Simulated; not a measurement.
# Co2Sb2S2, PBEsol: a self-consistent calculation at fixed positions

Program: an electronic-structure code (development build), plane waves with its own PAW datasets. The cell is strained, with displaced atoms. It was generated, and needn't be a real material.

## Input

Lengths are in Å, energies in eV and positions fractional. Keys for the starting density, mixing and convergence are left out.

```yaml
crystal:
  lattice:
    - [5.027203, 0.026642, -0.003147]
    - [0.031994, 5.901561, -0.015854]
    - [-0.00233, -0.009775, 3.671537]
  atoms:
    - { symbol: Co, position: [0.304442, 0.975919, 0.993215] }
    - { symbol: Co, position: [0.71082, 0.493512, 0.501753] }
    - { symbol: Sb, position: [0.047611, 0.369263, 0.029032] }
    - { symbol: Sb, position: [0.94518, 0.858106, 0.527638] }
    - { symbol: S, position: [0.467474, 0.63505, 0.963921] }
    - { symbol: S, position: [0.50555, 0.138438, 0.458209] }
kpoints:
  mp_grid: { grid: [4, 3, 5], shift: [0.0, 0.0, 0.5] }
magnetization:
  spin_polarized: false
scf:
  occupations: { method: fermi_dirac }
  lower_state_search: "off"
hamiltonian:
  pseudopotentials: { kind: paw }
  xc: pbesol
basis:
  ecutwfc: 420
```

## Result

- Free energy: -24773.8470 eV per cell, -4128.9745 eV per atom (its zero depends on the PAW datasets)
- Energy extrapolated to zero smearing: -24773.7944 eV per cell
- Valence electrons: 76
- k-points at the start of the run: 31
- Spin: not polarised

Electrons near each atom are the smooth valence density's integral over a sphere (radii in Å: Co 1.39, Sb 1.40, S 1.32). The spheres may overlap, only waves up to 11 Å⁻¹ are summed, and the values aren't ionic charges.

| Atom | Electrons |
|---|---|
| Co 1 | 17.03 |
| Co 2 | 16.97 |
| Sb 3 | 13.08 |
| Sb 4 | 13.09 |
| S 5 | 5.43 |
| S 6 | 5.34 |

Long-wave Fourier components of the smooth valence density, as its integral over the cell times exp(-iG·r), in electrons:

| h k l | d, Å | Re | Im |
|---|---|---|---|
| 0 1 0 | 5.901 | -0.91 | 2.23 |
| 1 0 0 | 5.027 | 5.28 | 0.21 |
| 1 1 0 | 3.847 | -3.71 | -21.9 |
| 1 -1 0 | 3.807 | -0.03 | -21.6 |
| 0 0 1 | 3.671 | -0.02 | 0.54 |
| 0 1 -1 | 3.125 | 13.8 | -8.72 |
| 0 1 1 | 3.110 | 6.91 | -5.45 |
| 1 0 -1 | 2.967 | -0.57 | -29.8 |
| 1 0 1 | 2.963 | -1.47 | -30.2 |
| 0 2 0 | 2.951 | 21.2 | 17.0 |
| 1 1 -1 | 2.662 | -11.3 | -16.6 |
| 1 1 1 | 2.650 | -12.7 | -11.8 |
| 1 -1 1 | 2.646 | -13.9 | 17.5 |
| 1 -1 -1 | 2.639 | -17.5 | 13.1 |

This state isn't known to be the ground state.
